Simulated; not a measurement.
# Cr8Sb8, PBEsol +U: a self-consistent calculation at fixed positions

Program: an electronic-structure code (development build), plane waves with its own PAW datasets. The cell is a known structure type with other elements put in, at an estimated volume. It was generated, and needn't be a real material.

## Input

Lengths are in Å, energies in eV and positions fractional. Keys for the starting density, mixing and convergence are left out.

```yaml
crystal:
  lattice:
    - [5.881664, 0.0, 0.0]
    - [0.0, 7.501371, 0.0]
    - [0.0, 0.0, 7.749508]
  atoms:
    - { symbol: Cr, position: [0.456, 0.119, 0.872], spin: 3.0 }
    - { symbol: Cr, position: [0.044, 0.881, 0.372], spin: -3.0 }
    - { symbol: Cr, position: [0.956, 0.381, 0.128], spin: 3.0 }
    - { symbol: Cr, position: [0.544, 0.619, 0.628], spin: -3.0 }
    - { symbol: Cr, position: [0.544, 0.881, 0.128], spin: 3.0 }
    - { symbol: Cr, position: [0.956, 0.119, 0.628], spin: -3.0 }
    - { symbol: Cr, position: [0.044, 0.619, 0.872], spin: 3.0 }
    - { symbol: Cr, position: [0.456, 0.381, 0.372], spin: -3.0 }
    - { symbol: Sb, position: [0.136, 0.072, 0.108] }
    - { symbol: Sb, position: [0.364, 0.928, 0.608] }
    - { symbol: Sb, position: [0.636, 0.428, 0.892] }
    - { symbol: Sb, position: [0.864, 0.572, 0.392] }
    - { symbol: Sb, position: [0.864, 0.928, 0.892] }
    - { symbol: Sb, position: [0.636, 0.072, 0.392] }
    - { symbol: Sb, position: [0.364, 0.572, 0.108] }
    - { symbol: Sb, position: [0.136, 0.428, 0.608] }
kpoints:
  mp_grid: { grid: [3, 3, 3], shift: [0.0, 0.5, 0.5] }
magnetization:
  spin_polarized: true
scf:
  occupations: { method: fermi_dirac, width: 0.04 }
hamiltonian:
  pseudopotentials: { kind: paw }
  xc: pbesol
  hubbard:
    projectors: all-electron-ortho-atomic
    sites: [{ species: Cr, l: d, u_eff: 1.74 }]
basis:
  ecutwfc: 420
```

## Result

- Free energy: -78037.9885 eV per cell, -4877.3743 eV per atom (its zero depends on the PAW datasets)
- Energy extrapolated to zero smearing: -78037.9670 eV per cell
- Valence electrons: 232
- k-points at the start of the run: 14 (the crystal's symmetry wasn't imposed)
- Spin: collinear

Electrons near each atom are the smooth valence density's integral over a sphere (radii in Å: Cr 1.40, Sb 1.40). The spheres may overlap, only waves up to 11 Å⁻¹ are summed, and the values aren't ionic charges. The spin moments are the program's own, from other spheres that don't overlap.

| Atom | Electrons | Spin moment, μB |
|---|---|---|
| Cr 1 | 13.28 | 3.48 |
| Cr 2 | 13.28 | 3.48 |
| Cr 3 | 13.28 | 3.48 |
| Cr 4 | 13.28 | 3.48 |
| Cr 5 | 13.28 | -3.48 |
| Cr 6 | 13.28 | -3.48 |
| Cr 7 | 13.28 | -3.48 |
| Cr 8 | 13.28 | -3.48 |
| Sb 9 | 13.46 | -0.07 |
| Sb 10 | 13.46 | -0.07 |
| Sb 11 | 13.46 | -0.07 |
| Sb 12 | 13.46 | -0.07 |
| Sb 13 | 13.46 | 0.07 |
| Sb 14 | 13.46 | 0.07 |
| Sb 15 | 13.46 | 0.07 |
| Sb 16 | 13.46 | 0.07 |

Long-wave Fourier components of the smooth valence density, as the integral over the cell of the density times exp(-iG·r), in electrons:

| h k l | d, Å | Re | Im |
|---|---|---|---|
| 1 1 1 | 3.974 | -3.12 | 0.00 |
| 1 1 -1 | 3.974 | -3.12 | 0.00 |
| 1 -1 1 | 3.974 | -3.12 | 0.00 |
| 1 -1 -1 | 3.974 | -3.12 | 0.00 |
| 0 0 2 | 3.875 | 14.9 | 0.00 |
| 0 2 0 | 3.751 | 58.2 | 0.00 |
| 0 2 1 | 3.376 | 19.4 | 0.00 |
| 0 2 -1 | 3.376 | -19.4 | 0.00 |
| 1 0 2 | 3.236 | -34.3 | 0.00 |
| 1 0 -2 | 3.236 | 34.3 | 0.00 |
| 1 1 2 | 2.971 | -68.5 | 0.00 |
| 1 1 -2 | 2.971 | 68.5 | 0.00 |
| 1 -1 2 | 2.971 | 68.5 | 0.00 |
| 1 -1 -2 | 2.971 | -68.5 | 0.00 |

This state isn't known to be the ground state.
